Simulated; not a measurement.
# Ca2Ni2Ge2H2, r2SCAN with spin-orbit coupling: a self-consistent calculation at fixed positions

Program: an electronic-structure code (development build), plane waves with its own PAW datasets. The cell matches entry 4118244 of the Crystallography Open Database, at 0.977 times its volume per atom.

## Input

Lengths are in Å, energies in eV and positions fractional. Keys for the starting density, mixing and convergence are left out.

```yaml
crystal:
  lattice:
    - [3.972211, 0.0, 0.0]
    - [0.0, 3.972211, 0.0]
    - [0.0, 0.0, 7.703765]
  atoms:
    - { symbol: Ca, position: [0.25, 0.25, 0.1507] }
    - { symbol: Ca, position: [0.75, 0.75, 0.8493] }
    - { symbol: Ni, position: [0.75, 0.25, 0.5], spin: 2, spin_axis: [0.0, 0.0, 1.0] }
    - { symbol: Ni, position: [0.25, 0.75, 0.5], spin: 2, spin_axis: [0.0, 0.0, 1.0] }
    - { symbol: Ge, position: [0.25, 0.25, 0.6605] }
    - { symbol: Ge, position: [0.75, 0.75, 0.3395] }
    - { symbol: H, position: [0.75, 0.25, 0.0] }
    - { symbol: H, position: [0.25, 0.75, 0.0] }
kpoints:
  mp_grid: { grid: [5, 5, 3], shift: [0.0, 0.0, 0.0] }
magnetization:
  noncollinear: true
  spin_orbit: true
scf:
  occupations: { method: fermi_dirac }
hamiltonian:
  pseudopotentials: { kind: paw_fr }
  xc: r2scan
basis:
  ecutwfc: 500
```

## Result

- Free energy: -23966.5239 eV per cell, -2995.8155 eV per atom (its zero depends on the PAW datasets)
- Energy extrapolated to zero smearing: -23966.4676 eV per cell
- Valence electrons: 86
- k-points at the start of the run: 12
- Spin: spinor wavefunctions
- Total spin moment of the cell: about (0.0, 0.0, 0.1) μB

Electrons near each atom are the smooth valence density's integral over a sphere (radii in Å: Ca 1.40, Ni 1.38, Ge 1.40, H 0.66). The spheres may overlap, only waves up to 11 Å⁻¹ are summed, and the values aren't ionic charges. The spin moments are the program's own, under a smooth weight round each atom that overlaps its neighbours', so an atom can show some of a neighbour's spin and they needn't add up to the total.

| Atom | Electrons | Spin moment (x, y, z), μB |
|---|---|---|
| Ca 1 | 8.46 | 0.00, 0.00, 0.00 |
| Ca 2 | 8.46 | 0.00, 0.00, 0.00 |
| Ni 3 | 17.82 | 0.00, 0.00, 0.02 |
| Ni 4 | 17.82 | 0.00, 0.00, 0.02 |
| Ge 5 | 13.21 | 0.00, 0.00, 0.00 |
| Ge 6 | 13.21 | 0.00, 0.00, 0.00 |
| H 7 | 0.68 | 0.00, 0.00, 0.00 |
| H 8 | 0.68 | 0.00, 0.00, 0.00 |

Long-wave Fourier components of the smooth valence density, as its integral over the cell times exp(-iG·r), in electrons:

| h k l | d, Å | Re | Im |
|---|---|---|---|
| 0 0 1 | 7.704 | -36.0 | 0.00 |
| 0 0 2 | 3.852 | 18.2 | 0.00 |
| 0 1 1 | 3.530 | 7.58 | 0.00 |
| 0 1 -1 | 3.530 | -7.58 | 0.00 |
| 1 0 1 | 3.530 | 7.58 | 0.00 |
| 1 0 -1 | 3.530 | -7.58 | 0.00 |
| 1 1 0 | 2.809 | -1.30 | 0.00 |
| 1 -1 0 | 2.809 | 1.30 | 0.00 |
| 0 1 2 | 2.765 | -26.5 | 0.00 |
| 0 1 -2 | 2.765 | 26.5 | 0.00 |
| 1 0 2 | 2.765 | -26.5 | 0.00 |
| 1 0 -2 | 2.765 | 26.5 | 0.00 |
| 1 1 1 | 2.639 | -20.3 | 0.00 |
| 1 1 -1 | 2.639 | -20.3 | 0.00 |

This state isn't known to be the ground state.
